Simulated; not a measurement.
# C4K2Cu2, a composed functional: a self-consistent calculation at fixed positions

Program: an electronic-structure code (development build), plane waves with its own PAW datasets. The cell is strained, with displaced atoms. It was generated, and needn't be a real material.

## Input

Lengths are in Å, energies in eV and positions fractional. Keys for the starting density, mixing and convergence are left out.

```yaml
crystal:
  lattice:
    - [4.941627, -0.011561, -0.04811]
    - [-0.011561, 5.000927, -0.010253]
    - [-0.074547, -0.015887, 7.611159]
  atoms:
    - { symbol: C, position: [0.140313, 0.503898, 0.499197] }
    - { symbol: C, position: [0.492914, 0.114538, 0.001807] }
    - { symbol: C, position: [0.862814, 0.497878, 0.503169] }
    - { symbol: C, position: [0.491213, 0.870652, 0.999305] }
    - { symbol: K, position: [0.992334, 0.9984, 0.244922] }
    - { symbol: K, position: [0.002978, 0.00184, 0.74509] }
    - { symbol: Cu, position: [0.509067, 0.515582, 0.009977] }
    - { symbol: Cu, position: [0.489948, 0.517882, 0.489585] }
kpoints:
  mp_grid: { grid: [4, 4, 3], shift: [0.5, 0.0, 0.0] }
magnetization:
  spin_polarized: false
scf:
  occupations: { method: fermi_dirac }
  lower_state_search: "off"
hamiltonian:
  pseudopotentials: { kind: paw }
  xc: { exchange: r2scan, correlation: pbesol }
total_charge: 1
basis:
  ecutwfc: 500
```

## Result

- Free energy: -17373.0316 eV per cell, -2171.6290 eV per atom (its zero depends on the PAW datasets)
- Energy extrapolated to zero smearing: -17372.9329 eV per cell
- Valence electrons: 71
- k-points at the start of the run: 24
- Spin: not polarised

Electrons near each atom are the smooth valence density's integral over a sphere (radii in Å: C 1.06, K 1.40, Cu 1.40). The spheres may overlap, only waves up to 11 Å⁻¹ are summed, and the values aren't ionic charges.

| Atom | Electrons |
|---|---|
| C 1 | 4.10 |
| C 2 | 4.26 |
| C 3 | 3.98 |
| C 4 | 4.43 |
| K 5 | 7.77 |
| K 6 | 7.76 |
| Cu 7 | 18.73 |
| Cu 8 | 19.05 |

Long-wave Fourier components of the smooth valence density, as its integral over the cell times exp(-iG·r), in electrons:

| h k l | d, Å | Re | Im |
|---|---|---|---|
| 0 0 1 | 7.610 | 0.07 | -2.27 |
| 0 1 0 | 5.001 | -21.7 | 3.82 |
| 1 0 0 | 4.941 | -22.5 | -0.30 |
| 0 1 -1 | 4.187 | 10.3 | -2.03 |
| 1 0 -1 | 4.181 | -10.5 | -0.42 |
| 0 1 1 | 4.171 | 10.9 | 1.96 |
| 1 0 1 | 4.107 | -9.69 | 3.81 |
| 0 0 2 | 3.805 | 30.9 | -0.80 |
| 1 -1 0 | 3.523 | 34.7 | 3.54 |
| 1 1 0 | 3.506 | 34.9 | -3.27 |
| 1 -1 -1 | 3.211 | -0.65 | -0.08 |
| 1 1 -1 | 3.205 | -1.01 | -0.10 |
| 1 -1 1 | 3.184 | 0.29 | -3.84 |
| 1 1 1 | 3.164 | -0.30 | -3.84 |

This state isn't known to be the ground state.
